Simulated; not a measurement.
# CZr, PBE: a self-consistent calculation at fixed positions

Program: an electronic-structure code (development build), plane waves with its own PAW datasets. The cell is a known structure type with other elements put in, then strained and with its atoms displaced. It was generated, and needn't be a real material.

## Input

Lengths are in Å, energies in eV and positions fractional. Keys for the starting density, mixing and convergence are left out.

```yaml
crystal:
  lattice:
    - [0.040607, 2.289033, 2.254177]
    - [2.372043, 0.028092, 2.266693]
    - [2.333507, 2.263014, 0.066627]
  atoms:
    - { symbol: C, position: [0.93156, 0.041737, 0.01209] }
    - { symbol: Zr, position: [0.436125, 0.488075, 0.605534] }
kpoints:
  mp_grid: { grid: [7, 7, 7], shift: [0.0, 0.0, 0.5] }
magnetization:
  spin_polarized: false
scf:
  occupations: { method: fermi_dirac }
  lower_state_search: "off"
hamiltonian:
  pseudopotentials: { kind: paw }
  xc: pbe
basis:
  ecutwfc: 420
```

## Result

- Free energy: -4435.8723 eV per cell, -2217.9362 eV per atom (its zero depends on the PAW datasets)
- Energy extrapolated to zero smearing: -4435.8713 eV per cell
- Valence electrons: 16
- k-points at the start of the run: 172
- Spin: not polarised

Electrons near each atom are the smooth valence density's integral over a sphere (radii in Å: C 1.06, Zr 1.40). The spheres may overlap, only waves up to 11 Å⁻¹ are summed, and the values aren't ionic charges.

| Atom | Electrons |
|---|---|
| C 1 | 4.04 |
| Zr 2 | 10.64 |

Long-wave Fourier components of the smooth valence density, as its integral over the cell times exp(-iG·r), in electrons:

| h k l | d, Å | Re | Im |
|---|---|---|---|
| 1 1 1 | 2.677 | -2.94 | 1.17 |
| 0 1 0 | 2.631 | -3.01 | -0.93 |
| 1 0 0 | 2.614 | -2.72 | -1.09 |
| 0 0 1 | 2.573 | -1.81 | 2.89 |
| 0 1 1 | 2.331 | 5.19 | -2.91 |
| 1 0 1 | 2.261 | 5.36 | -0.40 |
| 1 1 0 | 2.226 | 5.02 | 2.01 |
| 1 2 1 | 1.639 | 2.54 | -0.34 |
| 1 1 2 | 1.623 | 1.87 | -1.37 |
| 1 -1 0 | 1.623 | 2.21 | 1.01 |
| 2 1 1 | 1.606 | 2.23 | 0.67 |
| 1 0 -1 | 1.583 | 1.34 | 1.78 |
| 0 1 -1 | 1.567 | 1.76 | 0.99 |
| 1 2 2 | 1.413 | -0.49 | 0.73 |

This state isn't known to be the ground state.
